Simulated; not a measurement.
# CuMn2P2O8H, PBE: a self-consistent calculation at fixed positions

Program: an electronic-structure code (development build), plane waves with its own PAW datasets. The cell is a crystal's, with a point defect. It was generated, and needn't be a real material.

## Input

Lengths are in Å, energies in eV and positions fractional. Keys for the starting density, mixing and convergence are left out.

```yaml
crystal:
  lattice:
    - [4.86756, 0.041774, -0.007784]
    - [1.990391, 5.416076, -0.050962]
    - [0.403487, 2.027161, 6.556205]
  atoms:
    - { symbol: Cu, position: [0.501694, 0.991458, 0.492823] }
    - { symbol: Mn, position: [0.215256, 0.743657, 0.199839] }
    - { symbol: Mn, position: [0.783336, 0.278261, 0.810868] }
    - { symbol: P, position: [0.865715, 0.334722, 0.288029] }
    - { symbol: P, position: [0.144264, 0.659938, 0.706623] }
    - { symbol: O, position: [0.180487, 0.330272, 0.341617] }
    - { symbol: O, position: [0.815189, 0.682671, 0.668569] }
    - { symbol: O, position: [0.737548, 0.238478, 0.482536] }
    - { symbol: O, position: [0.271121, 0.772289, 0.511515] }
    - { symbol: O, position: [0.885623, 0.147871, 0.139603] }
    - { symbol: O, position: [0.113356, 0.849627, 0.854012] }
    - { symbol: O, position: [0.67022, 0.635894, 0.163695] }
    - { symbol: O, position: [0.329299, 0.353877, 0.832209] }
    - { symbol: H, position: [0.581959, 0.019358, 0.133682] }
kpoints:
  mp_grid: { grid: [4, 4, 3], shift: [0.5, 0.0, 0.5] }
magnetization:
  spin_polarized: false
scf:
  occupations: { method: fermi_dirac }
  lower_state_search: "off"
hamiltonian:
  pseudopotentials: { kind: paw }
  xc: pbe
basis:
  ecutwfc: 420
```

## Result

- Free energy: -20482.1696 eV per cell, -1463.0121 eV per atom (its zero depends on the PAW datasets)
- Energy extrapolated to zero smearing: -20481.8430 eV per cell
- Valence electrons: 108
- k-points at the start of the run: 24
- Spin: not polarised

Electrons near each atom are the smooth valence density's integral over a sphere (radii in Å: Cu 1.40, Mn 1.40, P 1.39, O 0.95, H 0.66). The spheres may overlap, only waves up to 11 Å⁻¹ are summed, and the values aren't ionic charges.

| Atom | Electrons |
|---|---|
| Cu 1 | 18.63 |
| Mn 2 | 13.89 |
| Mn 3 | 13.88 |
| P 4 | 8.73 |
| P 5 | 8.52 |
| O 6 | 5.80 |
| O 7 | 5.81 |
| O 8 | 5.92 |
| O 9 | 5.92 |
| O 10 | 5.71 |
| O 11 | 5.70 |
| O 12 | 5.70 |
| O 13 | 5.68 |
| H 14 | 0.43 |

Long-wave Fourier components of the smooth valence density, as the integral over the cell of the density times exp(-iG·r), in electrons:

| h k l | d, Å | Re | Im |
|---|---|---|---|
| 0 0 1 | 6.574 | -14.1 | -1.57 |
| 0 1 0 | 5.173 | 7.46 | 0.98 |
| 0 1 1 | 4.786 | -4.93 | -4.11 |
| 1 0 0 | 4.549 | -2.26 | 0.53 |
| 1 1 0 | 4.232 | 13.5 | -2.16 |
| 1 1 1 | 3.914 | 15.7 | 0.45 |
| 1 0 -1 | 3.826 | 29.3 | 0.24 |
| 1 0 1 | 3.661 | 5.56 | 2.18 |
| 0 1 -1 | 3.595 | -23.1 | 0.74 |
| 0 0 2 | 3.287 | -6.48 | 2.29 |
| 1 1 -1 | 3.285 | 26.3 | 0.51 |
| 0 1 2 | 3.224 | 45.4 | -1.23 |
| 1 -1 0 | 2.942 | -33.2 | -0.32 |
| 1 -1 -1 | 2.903 | 7.68 | -3.35 |

This state isn't known to be the ground state. Spin polarisation was switched off, and a magnetic state may lie much lower.
